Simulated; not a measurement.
# Al2S8P2, r2SCAN: a self-consistent calculation at fixed positions

Program: an electronic-structure code (development build), plane waves with its own PAW datasets. The cell is strained, with displaced atoms. It was generated, and needn't be a real material.

## Input

Lengths are in Å, energies in eV and positions fractional. Keys for the starting density, mixing and convergence are left out.

```yaml
crystal:
  lattice:
    - [5.455849, 0.016975, 0.009723]
    - [0.017156, 5.538617, -0.004788]
    - [0.015685, -0.007642, 8.776821]
  atoms:
    - { symbol: Al, position: [0.457645, 0.978165, 0.509307] }
    - { symbol: S, position: [0.19158, 0.266619, 0.12805] }
    - { symbol: S, position: [0.840688, 0.744143, 0.120867] }
    - { symbol: S, position: [0.197457, 0.724438, 0.847074] }
    - { symbol: S, position: [0.8229, 0.223795, 0.892079] }
    - { symbol: Al, position: [0.026105, 0.013345, 0.9773] }
    - { symbol: S, position: [0.737118, 0.760979, 0.609218] }
    - { symbol: S, position: [0.249372, 0.212607, 0.633331] }
    - { symbol: S, position: [0.792685, 0.225932, 0.373292] }
    - { symbol: S, position: [0.220376, 0.803825, 0.372244] }
    - { symbol: P, position: [0.029291, 0.53001, 0.019792] }
    - { symbol: P, position: [0.967515, 0.014688, 0.514686] }
kpoints:
  mp_grid: { grid: [4, 3, 2], shift: [0.0, 0.0, 0.0] }
magnetization:
  spin_polarized: false
scf:
  occupations: { method: fermi_dirac, width: 0.0295 }
  lower_state_search: "off"
hamiltonian:
  pseudopotentials: { kind: paw }
  xc: r2scan
basis:
  ecutwfc: 500
```

## Result

- Free energy: -9847.7544 eV per cell, -820.6462 eV per atom (its zero depends on the PAW datasets)
- Energy extrapolated to zero smearing: -9847.7544 eV per cell
- Valence electrons: 64
- k-points at the start of the run: 14
- Spin: not polarised

Electrons near each atom are the smooth valence density's integral over a sphere (radii in Å: Al 1.40, S 1.32, P 1.39). The spheres may overlap, only waves up to 11 Å⁻¹ are summed, and the values aren't ionic charges.

| Atom | Electrons |
|---|---|
| Al 1 | 3.17 |
| S 2 | 5.71 |
| S 3 | 5.86 |
| S 4 | 5.54 |
| S 5 | 5.70 |
| Al 6 | 3.73 |
| S 7 | 5.54 |
| S 8 | 5.53 |
| S 9 | 5.52 |
| S 10 | 5.56 |
| P 11 | 5.94 |
| P 12 | 5.45 |

Long-wave Fourier components of the smooth valence density, as the integral over the cell of the density times exp(-iG·r), in electrons:

| h k l | d, Å | Re | Im |
|---|---|---|---|
| 0 0 1 | 8.777 | -0.37 | 0.27 |
| 0 1 0 | 5.538 | 6.61 | 0.19 |
| 1 0 0 | 5.456 | 16.5 | -1.41 |
| 0 1 -1 | 4.688 | -8.09 | -1.38 |
| 0 1 1 | 4.680 | -9.21 | 0.08 |
| 1 0 1 | 4.641 | 7.41 | -2.71 |
| 1 0 -1 | 4.626 | 5.94 | 1.11 |
| 0 0 2 | 4.388 | 8.21 | -0.95 |
| 1 1 0 | 3.899 | 0.31 | 0.23 |
| 1 -1 0 | 3.875 | 0.17 | 1.04 |
| 1 1 1 | 3.565 | -2.50 | 2.70 |
| 1 1 -1 | 3.561 | -2.49 | 2.71 |
| 1 -1 1 | 3.550 | -4.11 | 1.45 |
| 1 -1 -1 | 3.540 | -2.05 | -0.15 |

This state isn't known to be the ground state.
